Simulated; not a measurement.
# Se4Lu4Ge2Tl2Ga2H2, a composed functional: a self-consistent calculation at fixed positions

Program: an electronic-structure code (development build), plane waves with its own PAW datasets. The cell is a stack of two films. It was generated, and needn't be a real material.

## Input

Lengths are in Å, energies in eV and positions fractional. Keys for the starting density, mixing and convergence are left out.

```yaml
crystal:
  lattice:
    - [5.321333, 0.002364, 0.00098]
    - [0.001815, 4.09088, -0.0003]
    - [0.002836, -0.00113, 15.352985]
  atoms:
    - { symbol: Se, position: [0.770966, 0.819645, 0.057279] }
    - { symbol: Se, position: [0.284623, 0.348374, 0.197047] }
    - { symbol: Se, position: [0.745107, 0.835274, 0.324477] }
    - { symbol: Se, position: [0.254748, 0.317868, 0.466404] }
    - { symbol: Lu, position: [0.244626, 0.795233, 0.060036] }
    - { symbol: Lu, position: [0.739822, 0.298219, 0.198903] }
    - { symbol: Lu, position: [0.243654, 0.829895, 0.323055] }
    - { symbol: Lu, position: [0.77868, 0.317918, 0.46659] }
    - { symbol: Ge, position: [0.45592, 0.982558, 0.73391] }
    - { symbol: Ge, position: [0.453025, 0.440305, 0.959079] }
    - { symbol: Tl, position: [0.988719, 0.489204, 0.649424] }
    - { symbol: Tl, position: [0.998974, 0.003814, 0.884623] }
    - { symbol: Ga, position: [0.581825, 0.992133, 0.582445] }
    - { symbol: Ga, position: [0.553157, 0.521193, 0.808172] }
    - { symbol: H, position: [0.909384, 0.971938, 0.577756] }
    - { symbol: H, position: [0.884325, 0.474625, 0.817439] }
kpoints:
  mp_grid: { grid: [4, 5, 2], shift: [0.5, 0.5, 0.0] }
magnetization:
  spin_polarized: false
scf:
  occupations: { method: fermi_dirac }
  lower_state_search: "off"
hamiltonian:
  pseudopotentials: { kind: paw }
  xc:
    exchange: { pbe: { weight: 1.0, kappa: 0.566, mu: 0.231 } }
    correlation: lyp
basis:
  ecutwfc: 420
```

## Result

- Free energy: -119850.4498 eV per cell, -7490.6531 eV per atom (its zero depends on the PAW datasets)
- Energy extrapolated to zero smearing: -119850.3458 eV per cell
- Valence electrons: 246
- k-points at the start of the run: 20
- Spin: not polarised

Electrons near each atom are the smooth valence density's integral over a sphere (radii in Å: Se 1.40, Lu 1.40, Ge 1.40, Tl 1.40, Ga 1.40, H 0.66). The spheres may overlap, only waves up to 11 Å⁻¹ are summed, and the values aren't ionic charges.

| Atom | Electrons |
|---|---|
| Se 1 | 15.22 |
| Se 2 | 15.38 |
| Se 3 | 15.33 |
| Se 4 | 15.19 |
| Lu 5 | 23.18 |
| Lu 6 | 23.03 |
| Lu 7 | 22.98 |
| Lu 8 | 23.10 |
| Ge 9 | 13.04 |
| Ge 10 | 13.10 |
| Tl 11 | 11.27 |
| Tl 12 | 11.26 |
| Ga 13 | 12.26 |
| Ga 14 | 12.32 |
| H 15 | 0.66 |
| H 16 | 0.64 |

Long-wave Fourier components of the smooth valence density, as its integral over the cell times exp(-iG·r), in electrons:

| h k l | d, Å | Re | Im |
|---|---|---|---|
| 0 0 1 | 15.353 | -0.02 | -41.7 |
| 0 0 2 | 7.676 | 3.32 | -0.99 |
| 1 0 0 | 5.321 | -19.9 | 4.03 |
| 0 0 3 | 5.118 | -2.38 | -11.0 |
| 1 0 1 | 5.029 | -10.9 | -27.0 |
| 1 0 -1 | 5.027 | -2.39 | -4.41 |
| 1 0 2 | 4.374 | 15.6 | 0.46 |
| 1 0 -2 | 4.373 | 4.58 | -1.38 |
| 0 1 0 | 4.091 | 1.05 | -1.84 |
| 0 1 -1 | 3.953 | -2.64 | 31.9 |
| 0 1 1 | 3.953 | 0.20 | 30.7 |
| 0 0 4 | 3.838 | 20.1 | -7.80 |
| 1 0 3 | 3.689 | -7.36 | -23.8 |
| 1 0 -3 | 3.688 | 13.0 | -28.6 |

This state isn't known to be the ground state.
